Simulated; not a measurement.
# KAg2PS4, PBE: a self-consistent calculation at fixed positions

Program: an electronic-structure code (development build), plane waves with its own PAW datasets. The cell is a slab in vacuum. It was generated, and needn't be a real material.

## Input

Lengths are in Å, energies in eV and positions fractional. Keys for the starting density, mixing and convergence are left out.

```yaml
crystal:
  lattice:
    - [5.937638, 0.0, 0.0]
    - [-2.542474, 5.576385, 0.0]
    - [0.0, 0.0, 21.16744551]
  atoms:
    - { symbol: K, position: [0.373023, 0.643323, 0.46730771] }
    - { symbol: Ag, position: [0.010048, 0.991901, 0.5215133] }
    - { symbol: Ag, position: [0.704442, 0.289305, 0.40156003] }
    - { symbol: P, position: [0.666467, 0.343906, 0.58054243] }
    - { symbol: S, position: [0.261628, 0.115502, 0.41641229] }
    - { symbol: S, position: [0.839754, 0.545015, 0.50466261] }
    - { symbol: S, position: [0.639331, 0.007784, 0.57303497] }
    - { symbol: S, position: [0.326408, 0.311469, 0.59843997] }
kpoints:
  mp_grid: { grid: [4, 3, 1], shift: [0.5, 0.5, 0.0] }
magnetization:
  spin_polarized: false
scf:
  occupations: { method: fermi_dirac, width: 0.0711 }
  lower_state_search: "off"
hamiltonian:
  pseudopotentials: { kind: paw }
  xc: pbe
efield:
  axis: 3
  dipole_correction: true
  amplitude: 0.268
basis:
  ecutwfc: 420
```

## Result

- Free energy: -21083.6372 eV per cell, -2635.4547 eV per atom (its zero depends on the PAW datasets)
- Energy extrapolated to zero smearing: -21083.6279 eV per cell
- Valence electrons: 76
- k-points at the start of the run: 6
- Spin: not polarised

Electrons near each atom are the smooth valence density's integral over a sphere (radii in Å: K 1.40, Ag 1.40, P 1.39, S 1.32). The spheres may overlap, only waves up to 11 Å⁻¹ are summed, and the values aren't ionic charges.

| Atom | Electrons |
|---|---|
| K 1 | 7.85 |
| Ag 2 | 18.01 |
| Ag 3 | 17.92 |
| P 4 | 5.33 |
| S 5 | 5.17 |
| S 6 | 5.50 |
| S 7 | 5.43 |
| S 8 | 5.39 |

Long-wave Fourier components of the smooth valence density, as its integral over the cell times exp(-iG·r), in electrons:

| h k l | d, Å | Re | Im |
|---|---|---|---|
| 0 0 1 | 21.167 | -68.0 | -4.59 |
| 0 0 2 | 10.584 | 47.4 | 6.75 |
| 0 0 3 | 7.056 | -22.4 | -5.14 |
| 0 1 0 | 5.576 | 8.19 | -19.1 |
| 1 0 0 | 5.403 | 1.93 | 11.1 |
| 0 1 1 | 5.392 | -14.3 | 18.0 |
| 0 1 -1 | 5.392 | -2.49 | 10.8 |
| 0 0 4 | 5.292 | 2.02 | 0.09 |
| 1 0 1 | 5.235 | 1.26 | -6.16 |
| 1 0 -1 | 5.235 | -8.79 | -11.7 |
| 1 -1 0 | 5.072 | 2.84 | -11.3 |
| 0 1 2 | 4.934 | 18.0 | -9.47 |
| 0 1 -2 | 4.934 | -0.39 | 4.29 |
| 1 -1 1 | 4.932 | -9.13 | 18.5 |

This state isn't known to be the ground state.
